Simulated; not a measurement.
# Lu2Sb2O2, PBE with spin-orbit coupling: a self-consistent calculation at fixed positions

Program: an electronic-structure code (development build), plane waves with its own PAW datasets. The cell is a known structure type with other elements put in, then strained and with its atoms displaced. It was generated, and needn't be a real material.

## Input

Lengths are in Å, energies in eV and positions fractional. Keys for the starting density, mixing and convergence are left out.

```yaml
crystal:
  lattice:
    - [3.78391, 0.077081, -0.041112]
    - [0.077081, 3.801713, 0.048173]
    - [-0.091231, 0.1069, 8.403524]
  atoms:
    - { symbol: Lu, position: [0.745686, 0.767159, 0.361911] }
    - { symbol: Lu, position: [0.254131, 0.27022, 0.638173] }
    - { symbol: Sb, position: [0.232224, 0.22981, 0.1679] }
    - { symbol: Sb, position: [0.774398, 0.72844, 0.838077] }
    - { symbol: O, position: [0.755804, 0.24039, 0.502732] }
    - { symbol: O, position: [0.253729, 0.755223, 0.498172] }
kpoints:
  mp_grid: { grid: [5, 5, 2], shift: [0.0, 0.5, 0.0] }
magnetization:
  noncollinear: true
  spin_orbit: true
scf:
  occupations: { method: fermi_dirac }
hamiltonian:
  pseudopotentials: { kind: paw_fr }
  xc: pbe
basis:
  ecutwfc: 420
```

## Result

- Free energy: -43613.6567 eV per cell, -7268.9428 eV per atom (its zero depends on the PAW datasets)
- Energy extrapolated to zero smearing: -43613.6001 eV per cell
- Valence electrons: 92
- k-points at the start of the run: 26
- Spin: spinor wavefunctions, with every site's spin moment under 0.01 μB

Electrons near each atom are the smooth valence density's integral over a sphere (radii in Å: Lu 1.40, Sb 1.40, O 0.95). The spheres may overlap, only waves up to 11 Å⁻¹ are summed, and the values aren't ionic charges.

| Atom | Electrons |
|---|---|
| Lu 1 | 23.10 |
| Lu 2 | 23.09 |
| Sb 3 | 13.04 |
| Sb 4 | 13.03 |
| O 5 | 5.75 |
| O 6 | 5.75 |

Long-wave Fourier components of the smooth valence density, as its integral over the cell times exp(-iG·r), in electrons:

| h k l | d, Å | Re | Im |
|---|---|---|---|
| 0 0 1 | 8.400 | -27.9 | -0.23 |
| 0 0 2 | 4.200 | -6.76 | 0.34 |
| 0 1 0 | 3.798 | 0.01 | 0.04 |
| 1 0 0 | 3.781 | 1.83 | -0.06 |
| 0 1 1 | 3.495 | 11.1 | -5.33 |
| 1 0 -1 | 3.477 | -9.43 | -0.07 |
| 0 1 -1 | 3.428 | -11.6 | 5.81 |
| 1 0 1 | 3.419 | 13.2 | 0.63 |
| 0 1 2 | 2.854 | -47.3 | 2.50 |
| 1 0 -2 | 2.842 | 46.4 | 0.28 |
| 0 0 3 | 2.800 | 3.03 | 1.00 |
| 0 1 -2 | 2.781 | 47.3 | -1.33 |
| 1 0 2 | 2.779 | -47.4 | 0.89 |
| 1 1 0 | 2.736 | -39.7 | 1.88 |

This state isn't known to be the ground state.
